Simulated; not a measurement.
# Sr2H2Tl2, PBE: a self-consistent calculation at fixed positions

Program: an electronic-structure code (development build), plane waves with its own PAW datasets. The cell is a known structure type with other elements put in, at an estimated volume. It was generated, and needn't be a real material.

## Input

Lengths are in Å, energies in eV and positions fractional. Keys for the starting density, mixing and convergence are left out.

```yaml
crystal:
  lattice:
    - [4.15854, 0.0, 0.0]
    - [0.0, 4.15854, 0.0]
    - [0.0, 0.0, 8.039273]
  atoms:
    - { symbol: Sr, position: [0.0, 0.5, 0.2] }
    - { symbol: Sr, position: [0.5, 0.0, 0.8] }
    - { symbol: H, position: [0.0, 0.0, 0.0] }
    - { symbol: H, position: [0.5, 0.5, 0.0] }
    - { symbol: Tl, position: [0.0, 0.5, 0.7] }
    - { symbol: Tl, position: [0.5, 0.0, 0.3] }
kpoints:
  mp_grid: { grid: [4, 4, 3], shift: [0.5, 0.5, 0.5] }
magnetization:
  spin_polarized: false
scf:
  occupations: { method: cold, width: 0.011 }
  lower_state_search: "off"
hamiltonian:
  pseudopotentials: { kind: paw }
  xc: pbe
basis:
  ecutwfc: 420
```

## Result

- Free energy: -30008.3196 eV per cell, -5001.3866 eV per atom (its zero depends on the PAW datasets)
- Energy extrapolated to zero smearing: -30008.3194 eV per cell
- Valence electrons: 48
- k-points at the start of the run: 6
- Spin: not polarised

Electrons near each atom are the smooth valence density's integral over a sphere (radii in Å: Sr 1.40, H 0.66, Tl 1.40). The spheres may overlap, only waves up to 11 Å⁻¹ are summed, and the values aren't ionic charges.

| Atom | Electrons |
|---|---|
| Sr 1 | 8.13 |
| Sr 2 | 8.13 |
| H 3 | 0.61 |
| H 4 | 0.61 |
| Tl 5 | 11.34 |
| Tl 6 | 11.34 |

Long-wave Fourier components of the smooth valence density, as its integral over the cell times exp(-iG·r), in electrons:

| h k l | d, Å | Re | Im |
|---|---|---|---|
| 0 0 1 | 8.039 | 0.09 | 0.00 |
| 0 0 2 | 4.020 | -22.5 | 0.00 |
| 0 1 1 | 3.694 | 0.00 | -5.02 |
| 0 1 -1 | 3.694 | 0.00 | 5.02 |
| 1 0 1 | 3.694 | 0.00 | 5.02 |
| 1 0 -1 | 3.694 | 0.00 | -5.02 |
| 1 1 0 | 2.941 | -20.7 | 0.00 |
| 1 -1 0 | 2.941 | -20.7 | 0.00 |
| 0 1 2 | 2.890 | 0.00 | 12.9 |
| 0 1 -2 | 2.890 | 0.00 | -12.9 |
| 1 0 2 | 2.890 | 0.00 | -12.9 |
| 1 0 -2 | 2.890 | 0.00 | 12.9 |
| 1 1 1 | 2.762 | 2.60 | 0.00 |
| 1 1 -1 | 2.762 | 2.60 | 0.00 |

This state isn't known to be the ground state.
